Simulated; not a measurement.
# B4N4, PBE: a self-consistent calculation at fixed positions

Program: an electronic-structure code (development build), plane waves with its own PAW datasets. The cell is a slab in vacuum. It was generated, and needn't be a real material.

## Input

Lengths are in Å, energies in eV and positions fractional. Keys for the starting density, mixing and convergence are left out.

```yaml
crystal:
  lattice:
    - [2.536704, 0.0, 0.0]
    - [-1.285307, 2.259824, 0.0]
    - [0.0, 0.0, 25.022351]
  atoms:
    - { symbol: B, position: [0.694496, 0.285218, 0.195887] }
    - { symbol: B, position: [0.663277, 0.216863, 0.45459] }
    - { symbol: B, position: [0.343567, 0.659687, 0.065386] }
    - { symbol: B, position: [0.318188, 0.604386, 0.327586] }
    - { symbol: "N", position: [0.667572, 0.322379, 0.065686] }
    - { symbol: "N", position: [0.696752, 0.276862, 0.325485] }
    - { symbol: "N", position: [0.317249, 0.605168, 0.196711] }
    - { symbol: "N", position: [0.332226, 0.561964, 0.457027] }
kpoints:
  mp_grid: { grid: [8, 8, 1], shift: [0.0, 0.5, 0.0] }
magnetization:
  spin_polarized: false
scf:
  occupations: { method: fermi_dirac }
  lower_state_search: "off"
hamiltonian:
  pseudopotentials: { kind: paw }
  xc: pbe
basis:
  ecutwfc: 420
```

## Result

- Free energy: -2168.8139 eV per cell, -271.1017 eV per atom (its zero depends on the PAW datasets)
- Energy extrapolated to zero smearing: -2168.8139 eV per cell
- Valence electrons: 32
- k-points at the start of the run: 32
- Spin: not polarised

Electrons near each atom are the smooth valence density's integral over a sphere (radii in Å: B 1.15, N 1.02). The spheres may overlap, only waves up to 11 Å⁻¹ are summed, and the values aren't ionic charges.

| Atom | Electrons |
|---|---|
| B 1 | 4.20 |
| B 2 | 4.14 |
| B 3 | 4.15 |
| B 4 | 4.20 |
| N 5 | 5.40 |
| N 6 | 5.42 |
| N 7 | 5.42 |
| N 8 | 5.40 |

Long-wave Fourier components of the smooth valence density, as its integral over the cell times exp(-iG·r), in electrons:

| h k l | d, Å | Re | Im |
|---|---|---|---|
| 0 0 1 | 25.022 | -1.40 | -19.9 |
| 0 0 2 | 12.511 | 1.35 | -0.13 |
| 0 0 3 | 8.341 | -1.53 | -7.51 |
| 0 0 4 | 6.256 | 1.84 | -0.51 |
| 0 0 5 | 5.005 | -2.30 | -6.66 |
| 0 0 6 | 4.170 | 3.21 | -1.55 |
| 0 0 7 | 3.575 | -8.38 | -15.7 |
| 0 0 8 | 3.128 | -15.9 | 9.96 |
| 0 0 9 | 2.780 | 4.22 | 5.70 |
| 0 0 10 | 2.502 | -2.15 | 1.70 |
| 0 0 11 | 2.275 | 1.62 | 1.73 |
| 0 1 0 | 2.260 | -7.09 | -2.71 |
| 0 1 1 | 2.251 | -1.15 | 3.56 |
| 0 1 -1 | 2.251 | 2.22 | -4.87 |

This state isn't known to be the ground state.
